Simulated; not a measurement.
# Se4Sc4Au6Cu2, PBE: a self-consistent calculation at fixed positions

Program: an electronic-structure code (development build), plane waves with its own PAW datasets. The cell is a stack of two films. It was generated, and needn't be a real material.

## Input

Lengths are in Å, energies in eV and positions fractional. Keys for the starting density, mixing and convergence are left out.

```yaml
crystal:
  lattice:
    - [3.993178, -0.023956, -0.034467]
    - [0.023956, -3.936305, 0.030309]
    - [-0.170172, -0.149646, 19.297822]
  atoms:
    - { symbol: Se, position: [0.55247, 0.696944, 0.078681] }
    - { symbol: Se, position: [0.024388, 0.171762, 0.205703] }
    - { symbol: Se, position: [0.553302, 0.689456, 0.343039] }
    - { symbol: Se, position: [0.096298, 0.219105, 0.472325] }
    - { symbol: Sc, position: [0.054627, 0.185296, 0.049522] }
    - { symbol: Sc, position: [0.542131, 0.72057, 0.208088] }
    - { symbol: Sc, position: [0.145151, 0.238479, 0.33699] }
    - { symbol: Sc, position: [0.50513, 0.712313, 0.480172] }
    - { symbol: Au, position: [0.641567, 0.4098, 0.720335] }
    - { symbol: Au, position: [0.660366, 0.280201, 0.937459] }
    - { symbol: Au, position: [0.174103, 0.305091, 0.605336] }
    - { symbol: Au, position: [0.236169, 0.405813, 0.822213] }
    - { symbol: Au, position: [0.173021, 0.899354, 0.717055] }
    - { symbol: Au, position: [0.145743, 0.856876, 0.940052] }
    - { symbol: Cu, position: [0.691975, 0.814907, 0.614434] }
    - { symbol: Cu, position: [0.713388, 0.850441, 0.813715] }
kpoints:
  mp_grid: { grid: [5, 5, 1], shift: [0.0, 0.5, 0.0] }
magnetization:
  spin_polarized: false
scf:
  occupations: { method: fermi_dirac }
  lower_state_search: "off"
hamiltonian:
  pseudopotentials: { kind: paw }
  xc: pbe
basis:
  ecutwfc: 420
```

## Result

- Free energy: -122575.5848 eV per cell, -7660.9740 eV per atom (its zero depends on the PAW datasets)
- Energy extrapolated to zero smearing: -122575.4486 eV per cell
- Valence electrons: 260
- k-points at the start of the run: 13
- Spin: not polarised

Electrons near each atom are the smooth valence density's integral over a sphere (radii in Å: Se 1.40, Sc 1.40, Au 1.40, Cu 1.40). The spheres may overlap, only waves up to 11 Å⁻¹ are summed, and the values aren't ionic charges.

| Atom | Electrons |
|---|---|
| Se 1 | 15.17 |
| Se 2 | 15.21 |
| Se 3 | 15.31 |
| Se 4 | 15.27 |
| Sc 5 | 9.57 |
| Sc 6 | 9.69 |
| Sc 7 | 9.76 |
| Sc 8 | 9.62 |
| Au 9 | 18.03 |
| Au 10 | 17.95 |
| Au 11 | 17.82 |
| Au 12 | 17.93 |
| Au 13 | 17.96 |
| Au 14 | 17.95 |
| Cu 15 | 18.41 |
| Cu 16 | 18.49 |

Long-wave Fourier components of the smooth valence density, as its integral over the cell times exp(-iG·r), in electrons:

| h k l | d, Å | Re | Im |
|---|---|---|---|
| 0 0 1 | 19.294 | 4.76 | 46.1 |
| 0 0 2 | 9.647 | -16.0 | 1.89 |
| 0 0 3 | 6.431 | 7.87 | 3.66 |
| 0 0 4 | 4.824 | -0.28 | 4.37 |
| 1 0 0 | 3.993 | -7.23 | -4.26 |
| 0 1 0 | 3.936 | 4.90 | 4.97 |
| 1 0 -1 | 3.923 | 3.69 | 9.00 |
| 1 0 1 | 3.896 | -5.69 | 8.26 |
| 0 1 1 | 3.868 | 1.50 | 4.22 |
| 0 0 5 | 3.859 | 10.8 | 2.64 |
| 0 1 -1 | 3.845 | 9.15 | 2.17 |
| 1 0 -2 | 3.712 | -0.94 | -3.81 |
| 1 0 2 | 3.666 | 12.1 | -10.2 |
| 0 1 2 | 3.664 | 7.40 | -13.5 |

This state isn't known to be the ground state.
